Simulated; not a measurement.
# CuF6Zn, r2SCAN +U with spin-orbit coupling: a self-consistent calculation at fixed positions

Program: an electronic-structure code (development build), plane waves with its own PAW datasets. The cell is a known structure type with other elements put in, then strained and with its atoms displaced. It was generated, and needn't be a real material.

## Input

Lengths are in Å, energies in eV and positions fractional. Keys for the starting density, mixing and convergence are left out.

```yaml
crystal:
  lattice:
    - [2.518853, 4.245364, -0.066341]
    - [-2.56686, 4.273081, 0.111346]
    - [-0.148364, -2.815446, 4.565161]
  atoms:
    - { symbol: Cu, position: [0.997263, 0.996089, 0.000481], spin: 1, spin_axis: [0.51022, 0.85994, -0.01344] }
    - { symbol: F, position: [0.235673, 0.637636, 0.748443] }
    - { symbol: F, position: [0.868582, 0.236069, 0.7476] }
    - { symbol: F, position: [0.647895, 0.860253, 0.749749] }
    - { symbol: F, position: [0.774825, 0.348721, 0.256642] }
    - { symbol: F, position: [0.141156, 0.772514, 0.261902] }
    - { symbol: F, position: [0.35766, 0.1324, 0.257714] }
    - { symbol: Zn, position: [0.509573, 0.501252, 0.505983] }
kpoints:
  mp_grid: { grid: [5, 4, 4], shift: [0.5, 0.5, 0.0] }
magnetization:
  noncollinear: true
  spin_orbit: true
scf:
  occupations: { method: fermi_dirac }
hamiltonian:
  pseudopotentials: { kind: paw_fr }
  xc: r2scan
  hubbard:
    projectors: all-electron-ortho-atomic
    sites: [{ species: Cu, l: d, u_eff: 3.73 }]
basis:
  ecutwfc: 500
```

## Result

- Free energy: -14806.4920 eV per cell, -1850.8115 eV per atom (its zero depends on the PAW datasets)
- Energy extrapolated to zero smearing: -14806.4362 eV per cell
- Valence electrons: 73
- k-points at the start of the run: 80
- Spin: spinor wavefunctions
- Total spin moment of the cell: about (0.6, 0.9, 0.0) μB

Electrons near each atom are the smooth valence density's integral over a sphere (radii in Å: Cu 1.40, F 0.96, Zn 1.40). The spheres may overlap, only waves up to 11 Å⁻¹ are summed, and the values aren't ionic charges. The spin moments are the program's own, under a smooth weight round each atom that overlaps its neighbours', so an atom can show some of a neighbour's spin and they needn't add up to the total.

| Atom | Electrons | Spin moment (x, y, z), μB |
|---|---|---|
| Cu 1 | 19.54 | 0.54, 0.91, -0.01 |
| F 2 | 6.65 | 0.03, 0.05, 0.00 |
| F 3 | 6.71 | 0.03, 0.04, 0.00 |
| F 4 | 6.72 | 0.04, 0.07, 0.00 |
| F 5 | 6.66 | 0.04, 0.06, 0.00 |
| F 6 | 6.72 | 0.04, 0.07, 0.00 |
| F 7 | 6.68 | 0.03, 0.05, 0.00 |
| Zn 8 | 11.88 | -0.06, -0.11, 0.00 |

Eigenvalues of the Hubbard occupation matrices (spin and orbital together):

- Cu 1 3d: 0.44 0.47 0.94 0.97 0.99 0.99 0.99 0.99 0.99 0.99

Long-wave Fourier components of the smooth valence density, as its integral over the cell times exp(-iG·r), in electrons:

| h k l | d, Å | Re | Im |
|---|---|---|---|
| 0 0 1 | 4.572 | 5.31 | 0.35 |
| 0 1 0 | 4.255 | 8.37 | 0.29 |
| 1 0 0 | 4.074 | 8.43 | 0.67 |
| 1 1 -1 | 4.056 | 8.46 | 1.44 |
| 1 0 -1 | 3.763 | 30.8 | 0.36 |
| 1 1 0 | 3.634 | 30.4 | -0.52 |
| 0 1 -1 | 3.586 | 30.4 | 1.61 |
| 0 1 1 | 2.791 | 15.8 | -0.86 |
| 1 1 -2 | 2.658 | 15.8 | 0.90 |
| 1 0 1 | 2.621 | 15.1 | -0.26 |
| 1 -1 0 | 2.538 | 7.52 | 0.10 |
| 1 2 -1 | 2.489 | 6.71 | 0.82 |
| 2 1 -1 | 2.467 | 8.13 | -0.05 |
| 1 0 -2 | 2.379 | 3.30 | 0.13 |

This state isn't known to be the ground state.
